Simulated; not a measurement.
# K2S8Ce2Si2, PBE: a self-consistent calculation at fixed positions

Program: an electronic-structure code (development build), plane waves with its own PAW datasets. The cell is strained, with displaced atoms. It was generated, and needn't be a real material.

## Input

Lengths are in Å, energies in eV and positions fractional. Keys for the starting density, mixing and convergence are left out.

```yaml
crystal:
  lattice:
    - [6.559924, 0.043837, 0.0598]
    - [0.044312, 6.330621, 0.069166]
    - [-2.553979, 0.069264, 7.887382]
  atoms:
    - { symbol: K, position: [0.711337, 0.262534, 0.930273] }
    - { symbol: K, position: [0.25164, 0.731505, 0.069666] }
    - { symbol: S, position: [0.008036, 0.991691, 0.288363] }
    - { symbol: S, position: [0.002904, 0.483828, 0.72212] }
    - { symbol: S, position: [0.009602, 0.998312, 0.746427] }
    - { symbol: S, position: [0.010967, 0.504295, 0.279605] }
    - { symbol: Ce, position: [0.783239, 0.247863, 0.448869] }
    - { symbol: Ce, position: [0.253862, 0.768878, 0.557173] }
    - { symbol: Si, position: [0.201325, 0.247645, 0.306853] }
    - { symbol: Si, position: [0.790938, 0.728901, 0.696881] }
    - { symbol: S, position: [0.400517, 0.254687, 0.166103] }
    - { symbol: S, position: [0.583607, 0.758647, 0.833678] }
    - { symbol: S, position: [0.374999, 0.228705, 0.562392] }
    - { symbol: S, position: [0.608729, 0.75754, 0.459334] }
kpoints:
  mp_grid: { grid: [3, 3, 3], shift: [0.5, 0.0, 0.0] }
magnetization:
  spin_polarized: false
scf:
  occupations: { method: fermi_dirac }
  lower_state_search: "off"
hamiltonian:
  pseudopotentials: { kind: paw }
  xc: pbe
basis:
  ecutwfc: 420
```

## Result

- Free energy: -24732.6278 eV per cell, -1766.6163 eV per atom (its zero depends on the PAW datasets)
- Energy extrapolated to zero smearing: -24732.2971 eV per cell
- Valence electrons: 98
- k-points at the start of the run: 14
- Spin: not polarised

Electrons near each atom are the smooth valence density's integral over a sphere (radii in Å: K 1.40, S 1.32, Ce 1.40, Si 1.40). The spheres may overlap, only waves up to 11 Å⁻¹ are summed, and the values aren't ionic charges.

| Atom | Electrons |
|---|---|
| K 1 | 7.84 |
| K 2 | 7.85 |
| S 3 | 5.62 |
| S 4 | 5.57 |
| S 5 | 5.44 |
| S 6 | 5.61 |
| Ce 7 | 9.32 |
| Ce 8 | 9.40 |
| Si 9 | 4.76 |
| Si 10 | 4.62 |
| S 11 | 5.56 |
| S 12 | 5.58 |
| S 13 | 5.49 |
| S 14 | 5.62 |

Long-wave Fourier components of the smooth valence density, as its integral over the cell times exp(-iG·r), in electrons:

| h k l | d, Å | Re | Im |
|---|---|---|---|
| 0 0 1 | 7.909 | -14.9 | 1.30 |
| 0 1 0 | 6.329 | 0.51 | -0.15 |
| 1 0 0 | 6.258 | 5.62 | -2.24 |
| 1 0 -1 | 5.831 | 3.97 | 1.99 |
| 0 1 1 | 4.995 | -10.8 | 0.76 |
| 0 1 -1 | 4.890 | 5.80 | -0.81 |
| 1 1 0 | 4.495 | 12.7 | -1.95 |
| 1 -1 0 | 4.407 | -13.7 | -0.10 |
| 1 0 1 | 4.318 | -10.0 | -1.57 |
| 1 1 -1 | 4.293 | -0.72 | 4.87 |
| 1 -1 -1 | 4.284 | -0.25 | -1.61 |
| 0 0 2 | 3.954 | 3.36 | 0.46 |
| 1 0 -2 | 3.914 | 5.49 | -0.87 |
| 1 1 1 | 3.610 | 7.06 | 3.89 |

This state isn't known to be the ground state.
